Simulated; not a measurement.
# Cl4Zr2Te2O11, a composed functional: a self-consistent calculation at fixed positions

Program: an electronic-structure code (development build), plane waves with its own PAW datasets. The cell is a crystal's, with a point defect. It was generated, and needn't be a real material.

## Input

Lengths are in Å, energies in eV and positions fractional. Keys for the starting density, mixing and convergence are left out.

```yaml
crystal:
  lattice:
    - [8.739896, 4.867312, -0.147665]
    - [-2.800938, 4.672697, 0.077118]
    - [-2.957425, 1.546688, 5.154692]
  atoms:
    - { symbol: Cl, position: [0.13077, 0.590784, 0.837232] }
    - { symbol: Cl, position: [0.649922, 0.075925, 0.863033] }
    - { symbol: Cl, position: [0.387185, 0.853145, 0.296079] }
    - { symbol: Cl, position: [0.885286, 0.37332, 0.290205] }
    - { symbol: Zr, position: [0.994234, 0.010656, 0.98847] }
    - { symbol: Zr, position: [0.490971, 0.513301, 0.990912] }
    - { symbol: Te, position: [0.24283, 0.251386, 0.485396] }
    - { symbol: Te, position: [0.740113, 0.732803, 0.488207] }
    - { symbol: O, position: [0.053879, 0.206686, 0.212588] }
    - { symbol: O, position: [0.562415, 0.717427, 0.209819] }
    - { symbol: O, position: [0.864305, 0.773803, 0.202079] }
    - { symbol: O, position: [0.19331, 0.716561, 0.20526] }
    - { symbol: O, position: [0.691236, 0.179737, 0.219317] }
    - { symbol: O, position: [0.115975, 0.248283, 0.749294] }
    - { symbol: O, position: [0.605223, 0.778638, 0.726504] }
    - { symbol: O, position: [0.302792, 0.800703, 0.714691] }
    - { symbol: O, position: [0.817176, 0.322288, 0.724723] }
    - { symbol: O, position: [0.433348, 0.338075, 0.715076] }
    - { symbol: O, position: [0.949643, 0.833802, 0.739475] }
kpoints:
  mp_grid: { grid: [2, 4, 4], shift: [0.0, 0.5, 0.5] }
magnetization:
  spin_polarized: false
scf:
  occupations: { method: fermi_dirac }
  lower_state_search: "off"
hamiltonian:
  pseudopotentials: { kind: paw }
  xc: { exchange: r2scan, correlation: pbe }
total_charge: -1
basis:
  ecutwfc: 500
```

## Result

- Free energy: -32939.6034 eV per cell, -1733.6633 eV per atom (its zero depends on the PAW datasets)
- Energy extrapolated to zero smearing: -32939.4284 eV per cell
- Valence electrons: 151
- k-points at the start of the run: 16
- Spin: not polarised

Electrons near each atom are the smooth valence density's integral over a sphere (radii in Å: Cl 1.28, Zr 1.40, Te 1.40, O 0.95). The spheres may overlap, only waves up to 11 Å⁻¹ are summed, and the values aren't ionic charges.

| Atom | Electrons |
|---|---|
| Cl 1 | 6.11 |
| Cl 2 | 6.09 |
| Cl 3 | 6.13 |
| Cl 4 | 6.12 |
| Zr 5 | 10.24 |
| Zr 6 | 9.87 |
| Te 7 | 13.80 |
| Te 8 | 13.94 |
| O 9 | 5.67 |
| O 10 | 5.70 |
| O 11 | 5.60 |
| O 12 | 5.59 |
| O 13 | 5.60 |
| O 14 | 5.57 |
| O 15 | 5.53 |
| O 16 | 5.64 |
| O 17 | 5.73 |
| O 18 | 5.60 |
| O 19 | 5.60 |

Long-wave Fourier components of the smooth valence density, as its integral over the cell times exp(-iG·r), in electrons:

| h k l | d, Å | Re | Im |
|---|---|---|---|
| 1 0 0 | 9.419 | 4.67 | 3.90 |
| 1 0 -1 | 5.279 | -2.24 | 3.97 |
| 0 0 1 | 5.088 | -1.81 | 3.46 |
| 0 1 1 | 4.855 | 7.86 | 0.04 |
| 0 1 0 | 4.747 | 1.06 | 6.91 |
| 2 0 0 | 4.709 | -6.64 | -5.86 |
| 1 -1 -1 | 4.669 | -11.6 | -0.19 |
| 1 1 0 | 4.496 | -3.52 | -7.52 |
| 2 0 -1 | 4.238 | 32.7 | -10.6 |
| 1 1 1 | 4.031 | 23.4 | 10.4 |
| 1 -1 0 | 4.022 | 22.9 | 13.7 |
| 1 0 1 | 3.956 | 7.32 | -0.20 |
| 2 -1 -1 | 3.731 | -2.17 | 4.70 |
| 2 1 0 | 3.602 | -2.53 | -2.67 |

This state isn't known to be the ground state.
